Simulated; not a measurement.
# CdCs2F6Mo, PBE: a self-consistent calculation at fixed positions

Program: an electronic-structure code (development build), plane waves with its own PAW datasets. The cell is a known structure type with other elements put in, then strained and with its atoms displaced. It was generated, and needn't be a real material.

## Input

Lengths are in Å, energies in eV and positions fractional. Keys for the starting density, mixing and convergence are left out.

```yaml
crystal:
  lattice:
    - [-0.012873, 4.390523, 4.623177]
    - [4.775031, -0.256002, 4.866306]
    - [4.505426, 4.364047, 0.013603]
  atoms:
    - { symbol: Cd, position: [0.493242, 0.512305, 0.479298] }
    - { symbol: Cs, position: [0.241192, 0.230184, 0.31683] }
    - { symbol: Cs, position: [0.733081, 0.780824, 0.739554] }
    - { symbol: F, position: [0.808387, 0.14621, 0.224606] }
    - { symbol: F, position: [0.193165, 0.815866, 0.232781] }
    - { symbol: F, position: [0.246953, 0.78469, 0.7413] }
    - { symbol: F, position: [0.825004, 0.211582, 0.753326] }
    - { symbol: F, position: [0.200151, 0.228879, 0.776246] }
    - { symbol: F, position: [0.784226, 0.796609, 0.208335] }
    - { symbol: Mo, position: [0.9957, 0.022682, 0.97334] }
kpoints:
  mp_grid: { grid: [4, 3, 4], shift: [0.0, 0.0, 0.5] }
magnetization:
  spin_polarized: false
scf:
  occupations: { method: gaussian, width: 0.0733 }
  lower_state_search: "off"
hamiltonian:
  pseudopotentials: { kind: paw }
  xc: pbe
basis:
  ecutwfc: 420
```

## Result

- Free energy: -29405.7145 eV per cell, -2940.5714 eV per atom (its zero depends on the PAW datasets)
- Energy extrapolated to zero smearing: -29405.6753 eV per cell
- Valence electrons: 94
- k-points at the start of the run: 24
- Spin: not polarised

Electrons near each atom are the smooth valence density's integral over a sphere (radii in Å: Cd 1.40, Cs 1.40, F 0.96, Mo 1.40). The spheres may overlap, only waves up to 11 Å⁻¹ are summed, and the values aren't ionic charges.

| Atom | Electrons |
|---|---|
| Cd 1 | 18.68 |
| Cs 2 | 6.72 |
| Cs 3 | 6.70 |
| F 4 | 6.82 |
| F 5 | 6.71 |
| F 6 | 6.67 |
| F 7 | 6.82 |
| F 8 | 6.73 |
| F 9 | 6.69 |
| Mo 10 | 13.77 |

Long-wave Fourier components of the smooth valence density, as its integral over the cell times exp(-iG·r), in electrons:

| h k l | d, Å | Re | Im |
|---|---|---|---|
| 0 1 0 | 5.639 | 8.01 | 0.45 |
| 1 0 0 | 5.266 | 4.43 | -1.12 |
| 1 1 1 | 5.232 | 4.06 | -0.83 |
| 0 0 1 | 5.219 | -4.93 | 0.23 |
| 1 1 0 | 4.729 | 29.8 | -3.21 |
| 0 1 1 | 4.635 | 30.8 | -0.97 |
| 1 0 1 | 4.495 | 30.1 | 6.27 |
| 1 2 1 | 3.400 | 23.2 | -6.20 |
| 0 1 -1 | 3.337 | 18.4 | -0.62 |
| 1 -1 0 | 3.328 | 24.0 | 8.57 |
| 1 0 -1 | 3.227 | 18.5 | 1.27 |
| 2 1 1 | 3.184 | 20.6 | 2.76 |
| 1 1 2 | 3.135 | 17.2 | 1.70 |
| 1 2 0 | 2.932 | -5.52 | 1.48 |

This state isn't known to be the ground state.
